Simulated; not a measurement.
# AgNZr3, r2SCAN with spin-orbit coupling: a self-consistent calculation at fixed positions

Program: an electronic-structure code (development build), plane waves with its own PAW datasets. The cell is a known structure type with other elements put in, at an estimated volume. It was generated, and needn't be a real material.

## Input

Lengths are in Å, energies in eV and positions fractional. Keys for the starting density, mixing and convergence are left out.

```yaml
crystal:
  lattice:
    - [4.195656, 0.0, 0.0]
    - [0.0, 4.195656, 0.0]
    - [0.0, 0.0, 4.195656]
  atoms:
    - { symbol: Ag, position: [0.0, 0.0, 0.0] }
    - { symbol: "N", position: [0.5, 0.5, 0.5] }
    - { symbol: Zr, position: [0.0, 0.5, 0.5] }
    - { symbol: Zr, position: [0.5, 0.0, 0.5] }
    - { symbol: Zr, position: [0.5, 0.5, 0.0] }
kpoints:
  mp_grid: { grid: [4, 4, 4], shift: [0.0, 0.0, 0.0] }
magnetization:
  noncollinear: true
  spin_orbit: true
scf:
  occupations: { method: fermi_dirac }
hamiltonian:
  pseudopotentials: { kind: paw_fr }
  xc: r2scan
basis:
  ecutwfc: 500
```

## Result

- Free energy: -20553.5921 eV per cell, -4110.7184 eV per atom (its zero depends on the PAW datasets)
- Energy extrapolated to zero smearing: -20553.5566 eV per cell
- Valence electrons: 60
- k-points at the start of the run: 10
- Spin: spinor wavefunctions, with every site's spin moment under 0.01 μB

Electrons near each atom are the smooth valence density's integral over a sphere (radii in Å: Ag 1.40, N 1.02, Zr 1.40). The spheres may overlap, only waves up to 11 Å⁻¹ are summed, and the values aren't ionic charges.

| Atom | Electrons |
|---|---|
| Ag 1 | 18.49 |
| N 2 | 5.41 |
| Zr 3 | 10.57 |
| Zr 4 | 10.57 |
| Zr 5 | 10.57 |

Long-wave Fourier components of the smooth valence density, as its integral over the cell times exp(-iG·r), in electrons:

| h k l | d, Å | Re | Im |
|---|---|---|---|
| 0 0 1 | 4.196 | 3.03 | 0.00 |
| 0 1 0 | 4.196 | 3.03 | 0.00 |
| 1 0 0 | 4.196 | 3.03 | 0.00 |
| 0 1 1 | 2.967 | 10.1 | 0.00 |
| 0 1 -1 | 2.967 | 10.1 | 0.00 |
| 1 0 1 | 2.967 | 10.1 | 0.00 |
| 1 0 -1 | 2.967 | 10.1 | 0.00 |
| 1 1 0 | 2.967 | 10.1 | 0.00 |
| 1 -1 0 | 2.967 | 10.1 | 0.00 |
| 1 1 1 | 2.422 | 20.9 | 0.00 |
| 1 1 -1 | 2.422 | 20.9 | 0.00 |
| 1 -1 1 | 2.422 | 20.9 | 0.00 |
| 1 -1 -1 | 2.422 | 20.9 | 0.00 |
| 0 0 2 | 2.098 | 21.6 | 0.00 |

This state isn't known to be the ground state.
